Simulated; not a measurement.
# Mo6Se4, r2SCAN: a self-consistent calculation at fixed positions

Program: an electronic-structure code (development build), plane waves with its own PAW datasets. The system is an isolated atom, molecule or cluster in a periodic box.

## Input

Lengths are in Å, energies in eV and positions fractional. Keys for the starting density, mixing and convergence are left out.

```yaml
crystal:
  lattice:
    - [14.422294, 0.0, 0.0]
    - [0.0, 14.594123, 0.0]
    - [0.0, 0.0, 14.342457]
  atoms:
    - { symbol: Mo, position: [0.572443406, 0.499763216, 0.510894199] }
    - { symbol: Mo, position: [0.51045917, 0.542864907, 0.342553713] }
    - { symbol: Mo, position: [0.418814809, 0.598251979, 0.491952127] }
    - { symbol: Mo, position: [0.405477382, 0.419278992, 0.553165365] }
    - { symbol: Mo, position: [0.498702662, 0.368236083, 0.39998367] }
    - { symbol: Se, position: [0.659342566, 0.43615126, 0.371543773] }
    - { symbol: Se, position: [0.558688055, 0.33664659, 0.577462559] }
    - { symbol: Mo, position: [0.340657434, 0.463029221, 0.380726312] }
    - { symbol: Se, position: [0.461127048, 0.548082616, 0.657446287] }
    - { symbol: Se, position: [0.575179427, 0.66335341, 0.450068086] }
kpoints:
  mp_grid: { grid: [1, 1, 1], shift: [0.0, 0.0, 0.0] }
magnetization:
  spin_polarized: false
scf:
  occupations: { method: fermi_dirac }
  lower_state_search: "off"
hamiltonian:
  pseudopotentials: { kind: paw }
  xc: r2scan
basis:
  ecutwfc: 500
```

## Result

- Free energy: -51707.8819 eV per cell, -5170.7882 eV per atom (its zero depends on the PAW datasets)
- Energy extrapolated to zero smearing: -51707.7151 eV per cell
- Valence electrons: 148
- k-points at the start of the run: 1
- Spin: not polarised

Electrons near each atom are the smooth valence density's integral over a sphere (radii in Å: Mo 1.40, Se 1.40). The spheres may overlap, only waves up to 11 Å⁻¹ are summed, and the values aren't ionic charges.

| Atom | Electrons |
|---|---|
| Mo 1 | 12.78 |
| Mo 2 | 12.65 |
| Mo 3 | 12.67 |
| Mo 4 | 12.64 |
| Mo 5 | 12.61 |
| Se 6 | 15.10 |
| Se 7 | 15.08 |
| Mo 8 | 12.52 |
| Se 9 | 15.08 |
| Se 10 | 15.18 |

Long-wave Fourier components of the smooth valence density, as its integral over the cell times exp(-iG·r), in electrons:

| h k l | d, Å | Re | Im |
|---|---|---|---|
| 0 1 0 | 14.594 | -118 | -9.73 |
| 1 0 0 | 14.422 | -122 | 3.67 |
| 0 0 1 | 14.342 | -117 | -19.4 |
| 1 1 0 | 10.258 | 98.2 | 6.77 |
| 1 -1 0 | 10.258 | 93.6 | -5.00 |
| 0 1 1 | 10.229 | 90.6 | 24.4 |
| 0 1 -1 | 10.229 | 91.2 | -9.71 |
| 1 0 1 | 10.170 | 103 | 7.27 |
| 1 0 -1 | 10.170 | 89.6 | -14.0 |
| 1 1 1 | 8.344 | -82.7 | -12.5 |
| 1 1 -1 | 8.344 | -67.3 | 1.68 |
| 1 -1 1 | 8.344 | -77.9 | -6.67 |
| 1 -1 -1 | 8.344 | -68.6 | 15.3 |
| 0 2 0 | 7.297 | 52.9 | 12.8 |

This state isn't known to be the ground state.
